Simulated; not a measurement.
# Tl4F4Os2P4, PBE: a self-consistent calculation at fixed positions

Program: an electronic-structure code (development build), plane waves with its own PAW datasets. The cell is a stack of two films. It was generated, and needn't be a real material.

## Input

Lengths are in Å, energies in eV and positions fractional. Keys for the starting density, mixing and convergence are left out.

```yaml
crystal:
  lattice:
    - [5.092864, 0.02467, -0.011432]
    - [0.028794, 5.759603, -0.008925]
    - [-0.020714, -0.013855, 9.073029]
  atoms:
    - { symbol: Tl, position: [0.140041, 0.809959, 0.163536] }
    - { symbol: Tl, position: [0.661132, 0.842162, 0.176523] }
    - { symbol: Tl, position: [0.144529, 0.34516, 0.468606] }
    - { symbol: Tl, position: [0.643909, 0.345641, 0.471038] }
    - { symbol: F, position: [0.166936, 0.384528, 0.13886] }
    - { symbol: F, position: [0.656435, 0.304934, 0.135014] }
    - { symbol: F, position: [0.138867, 0.669467, 0.432857] }
    - { symbol: F, position: [0.637866, 0.985991, 0.42512] }
    - { symbol: Os, position: [0.609369, 0.691454, 0.881411] }
    - { symbol: Os, position: [0.082099, 0.158226, 0.728318] }
    - { symbol: P, position: [0.76721, 0.052546, 0.872861] }
    - { symbol: P, position: [0.417752, 0.28133, 0.889945] }
    - { symbol: P, position: [0.232694, 0.758927, 0.723141] }
    - { symbol: P, position: [0.904144, 0.527101, 0.727787] }
kpoints:
  mp_grid: { grid: [4, 3, 2], shift: [0.0, 0.5, 0.5] }
magnetization:
  spin_polarized: false
scf:
  occupations: { method: fermi_dirac }
  lower_state_search: "off"
hamiltonian:
  pseudopotentials: { kind: paw }
  xc: pbe
basis:
  ecutwfc: 420
```

## Result

- Free energy: -74792.9616 eV per cell, -5342.3544 eV per atom (its zero depends on the PAW datasets)
- Energy extrapolated to zero smearing: -74792.8781 eV per cell
- Valence electrons: 132
- k-points at the start of the run: 12
- Spin: not polarised

Electrons near each atom are the smooth valence density's integral over a sphere (radii in Å: Tl 1.40, F 0.96, Os 1.40, P 1.39). The spheres may overlap, only waves up to 11 Å⁻¹ are summed, and the values aren't ionic charges.

| Atom | Electrons |
|---|---|
| Tl 1 | 11.39 |
| Tl 2 | 11.44 |
| Tl 3 | 11.85 |
| Tl 4 | 11.52 |
| F 5 | 6.59 |
| F 6 | 6.58 |
| F 7 | 6.77 |
| F 8 | 6.68 |
| Os 9 | 15.02 |
| Os 10 | 15.24 |
| P 11 | 5.17 |
| P 12 | 4.52 |
| P 13 | 4.69 |
| P 14 | 5.11 |

Long-wave Fourier components of the smooth valence density, as its integral over the cell times exp(-iG·r), in electrons:

| h k l | d, Å | Re | Im |
|---|---|---|---|
| 0 0 1 | 9.073 | -1.22 | -1.96 |
| 0 1 0 | 5.759 | -4.25 | -2.35 |
| 1 0 0 | 5.093 | 2.55 | 2.62 |
| 0 1 -1 | 4.869 | -2.79 | 17.7 |
| 0 1 1 | 4.856 | 13.8 | 18.6 |
| 0 0 2 | 4.537 | -2.90 | 1.46 |
| 1 0 -1 | 4.449 | -11.4 | 2.41 |
| 1 0 1 | 4.432 | -8.35 | 12.7 |
| 1 1 0 | 3.834 | -4.81 | -1.91 |
| 1 -1 0 | 3.797 | 4.04 | 14.1 |
| 0 1 -2 | 3.569 | -8.69 | -5.11 |
| 0 1 2 | 3.558 | -18.9 | -11.8 |
| 1 1 -1 | 3.538 | -24.2 | -8.27 |
| 1 1 1 | 3.525 | 23.9 | -7.27 |

This state isn't known to be the ground state.
